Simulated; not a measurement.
# F6AgTa, r2SCAN: a self-consistent calculation at fixed positions

Program: an electronic-structure code (development build), plane waves with its own PAW datasets. The cell is a known structure type with other elements put in, at an estimated volume. It was generated, and needn't be a real material.

## Input

Lengths are in Å, energies in eV and positions fractional. Keys for the starting density, mixing and convergence are left out.

```yaml
crystal:
  lattice:
    - [5.074436, 0.0, 0.0]
    - [-2.537218, 4.394592, 0.0]
    - [-2.537218, 1.464864, 4.83284]
  atoms:
    - { symbol: F, position: [0.248, 0.085, 0.787] }
    - { symbol: F, position: [0.915, 0.376, 0.787] }
    - { symbol: F, position: [0.624, 0.752, 0.787] }
    - { symbol: F, position: [0.752, 0.915, 0.213] }
    - { symbol: F, position: [0.085, 0.624, 0.213] }
    - { symbol: F, position: [0.376, 0.248, 0.213] }
    - { symbol: Ag, position: [0.5, 0.5, 0.5] }
    - { symbol: Ta, position: [0.0, 0.0, 0.0] }
kpoints:
  mp_grid: { grid: [4, 4, 4], shift: [0.0, 0.0, 0.0] }
magnetization:
  spin_polarized: false
scf:
  occupations: { method: fermi_dirac, width: 0.0687 }
  lower_state_search: "off"
hamiltonian:
  pseudopotentials: { kind: paw }
  xc: r2scan
basis:
  ecutwfc: 500
```

## Result

- Free energy: -22412.0500 eV per cell, -2801.5062 eV per atom (its zero depends on the PAW datasets)
- Energy extrapolated to zero smearing: -22412.0500 eV per cell
- Valence electrons: 74
- k-points at the start of the run: 14
- Spin: not polarised

Electrons near each atom are the smooth valence density's integral over a sphere (radii in Å: F 0.96, Ag 1.40, Ta 1.40). The spheres may overlap, only waves up to 11 Å⁻¹ are summed, and the values aren't ionic charges.

| Atom | Electrons |
|---|---|
| F 1 | 6.80 |
| F 2 | 6.80 |
| F 3 | 6.80 |
| F 4 | 6.80 |
| F 5 | 6.80 |
| F 6 | 6.80 |
| Ag 7 | 18.16 |
| Ta 8 | 12.35 |

Long-wave Fourier components of the smooth valence density, as the integral over the cell of the density times exp(-iG·r), in electrons:

| h k l | d, Å | Re | Im |
|---|---|---|---|
| 0 0 1 | 4.833 | 2.16 | 0.00 |
| 0 1 0 | 4.206 | -4.73 | 0.00 |
| 1 0 0 | 4.206 | -4.73 | 0.00 |
| 1 -1 -1 | 4.206 | -4.73 | 0.00 |
| 0 1 1 | 3.758 | 25.2 | 0.00 |
| 1 0 -1 | 3.758 | 25.2 | 0.00 |
| 1 -1 0 | 3.758 | 25.2 | 0.00 |
| 0 1 -1 | 2.796 | 16.2 | 0.00 |
| 1 0 1 | 2.796 | 16.2 | 0.00 |
| 1 -1 -2 | 2.796 | 16.2 | 0.00 |
| 2 -1 -1 | 2.537 | 1.87 | 0.00 |
| 1 1 0 | 2.537 | 1.87 | 0.00 |
| 1 -2 -1 | 2.537 | 1.87 | 0.00 |
| 0 1 2 | 2.420 | -6.29 | 0.00 |

This state isn't known to be the ground state.
